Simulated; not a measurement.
# Ba2Ti2O6, r2SCAN: a self-consistent calculation at fixed positions

Program: an electronic-structure code (development build), plane waves with its own PAW datasets. The cell matches entry 9016638 of the Crystallography Open Database, at 0.986 times its volume per atom.

## Input

Lengths are in Å, energies in eV and positions fractional. Keys for the starting density, mixing and convergence are left out.

```yaml
crystal:
  lattice:
    - [-3.96928235, -2.82465695, 2.83212287]
    - [-3.96928235, 2.82465695, -2.83212287]
    - [0.0, 2.82465695, 2.83212287]
  atoms:
    - { symbol: Ba, position: [0.0, 0.0, 0.0] }
    - { symbol: Ba, position: [0.5, 0.5, 0.0] }
    - { symbol: Ti, position: [0.00845, 0.49155, 0.5169] }
    - { symbol: Ti, position: [0.50845, 0.99155, 0.5169] }
    - { symbol: O, position: [0.2005, 0.7995, 0.401] }
    - { symbol: O, position: [0.7005, 0.2995, 0.401] }
    - { symbol: O, position: [0.2463, 0.2537, 0.5046] }
    - { symbol: O, position: [0.7463, 0.7537, 0.5046] }
    - { symbol: O, position: [0.0023, 0.4977, 0.9926] }
    - { symbol: O, position: [0.5023, 0.9977, 0.9926] }
kpoints:
  mp_grid: { grid: [3, 3, 5], shift: [0.5, 0.5, 0.5] }
magnetization:
  spin_polarized: true
scf:
  occupations: { method: methfessel_paxton, width: 0.0307 }
hamiltonian:
  pseudopotentials: { kind: paw }
  xc: r2scan
basis:
  ecutwfc: 500
```

## Result

- Free energy: -20365.4409 eV per cell, -2036.5441 eV per atom (its zero depends on the PAW datasets)
- Energy extrapolated to zero smearing: -20365.4409 eV per cell
- Valence electrons: 80
- k-points at the start of the run: 16
- Spin: collinear, with every site's spin moment under 0.01 μB

Electrons near each atom are the smooth valence density's integral over a sphere (radii in Å: Ba 1.40, Ti 1.40, O 0.95). The spheres may overlap, only waves up to 11 Å⁻¹ are summed, and the values aren't ionic charges.

| Atom | Electrons |
|---|---|
| Ba 1 | 7.53 |
| Ba 2 | 7.53 |
| Ti 3 | 11.58 |
| Ti 4 | 11.58 |
| O 5 | 5.74 |
| O 6 | 5.74 |
| O 7 | 5.75 |
| O 8 | 5.75 |
| O 9 | 5.75 |
| O 10 | 5.75 |

Long-wave Fourier components of the smooth valence density, as its integral over the cell times exp(-iG·r), in electrons:

| h k l | d, Å | Re | Im |
|---|---|---|---|
| 0 0 1 | 4.000 | -14.9 | -3.43 |
| 1 -1 0 | 4.000 | -14.9 | -3.43 |
| 1 1 0 | 3.969 | -17.0 | 0.00 |
| 1 -1 1 | 2.832 | 4.80 | 5.12 |
| 1 -1 -1 | 2.825 | 11.0 | 0.00 |
| 0 2 0 | 2.817 | 12.5 | 7.21 |
| 1 1 1 | 2.817 | 12.5 | -7.21 |
| 1 1 -1 | 2.817 | 12.5 | 7.21 |
| 2 0 0 | 2.817 | 12.5 | -7.21 |
| 0 2 -1 | 2.305 | 9.48 | -9.69 |
| 2 0 1 | 2.305 | 9.48 | 9.69 |
| 0 2 1 | 2.301 | 14.0 | 0.00 |
| 2 0 -1 | 2.301 | 14.0 | 0.00 |
| 0 0 2 | 2.000 | 25.3 | 4.09 |

This state isn't known to be the ground state.
